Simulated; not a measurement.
# SnCoS4Cu2, PBE: a self-consistent calculation at fixed positions

Program: an electronic-structure code (development build), plane waves with its own PAW datasets. The cell is strained, with displaced atoms. It was generated, and needn't be a real material.

## Input

Lengths are in Å, energies in eV and positions fractional. Keys for the starting density, mixing and convergence are left out.

```yaml
crystal:
  lattice:
    - [-0.029376, 5.208414, -0.000516]
    - [5.32511, -0.029376, -0.011591]
    - [2.659455, 2.590035, -5.399204]
  atoms:
    - { symbol: Sn, position: [0.503859, 0.491662, 0.970047] }
    - { symbol: Co, position: [0.008933, 0.001667, 0.991357] }
    - { symbol: S, position: [0.373164, 0.355344, 0.746592] }
    - { symbol: S, position: [0.607944, 0.084918, 0.315345] }
    - { symbol: S, position: [0.871001, 0.911458, 0.698854] }
    - { symbol: S, position: [0.119174, 0.611394, 0.26561] }
    - { symbol: Cu, position: [0.804503, 0.246103, 0.476886] }
    - { symbol: Cu, position: [0.233306, 0.737913, 0.51738] }
kpoints:
  mp_grid: { grid: [4, 4, 4], shift: [0.0, 0.5, 0.5] }
magnetization:
  spin_polarized: false
scf:
  occupations: { method: fermi_dirac }
  lower_state_search: "off"
hamiltonian:
  pseudopotentials: { kind: paw }
  xc: pbe
basis:
  ecutwfc: 420
```

## Result

- Free energy: -28008.6869 eV per cell, -3501.0859 eV per atom (its zero depends on the PAW datasets)
- Energy extrapolated to zero smearing: -28008.5476 eV per cell
- Valence electrons: 93
- k-points at the start of the run: 32
- Spin: not polarised

Electrons near each atom are the smooth valence density's integral over a sphere (radii in Å: Sn 1.40, Co 1.39, S 1.32, Cu 1.40). The spheres may overlap, only waves up to 11 Å⁻¹ are summed, and the values aren't ionic charges.

| Atom | Electrons |
|---|---|
| Sn 1 | 12.48 |
| Co 2 | 16.48 |
| S 3 | 5.64 |
| S 4 | 5.47 |
| S 5 | 5.81 |
| S 6 | 5.56 |
| Cu 7 | 19.53 |
| Cu 8 | 18.90 |

Long-wave Fourier components of the smooth valence density, as its integral over the cell times exp(-iG·r), in electrons:

| h k l | d, Å | Re | Im |
|---|---|---|---|
| 0 0 1 | 5.393 | -11.7 | 2.47 |
| 0 1 1 | 4.783 | 0.66 | -1.51 |
| 0 1 0 | 4.766 | 4.67 | -1.30 |
| 1 0 1 | 4.691 | 0.85 | -3.39 |
| 1 0 0 | 4.690 | 11.2 | -1.67 |
| 1 -1 0 | 3.744 | -7.40 | 5.03 |
| 1 1 1 | 3.703 | -8.26 | 2.37 |
| 1 -1 -1 | 3.080 | 48.3 | -19.5 |
| 1 -1 1 | 3.071 | 50.5 | 6.63 |
| 1 1 2 | 3.057 | 49.7 | -7.50 |
| 1 1 0 | 3.048 | 48.1 | 7.92 |
| 0 1 2 | 2.986 | 13.4 | -1.35 |
| 0 1 -1 | 2.974 | 6.44 | -0.08 |
| 1 0 2 | 2.959 | 4.24 | -3.21 |

This state isn't known to be the ground state.
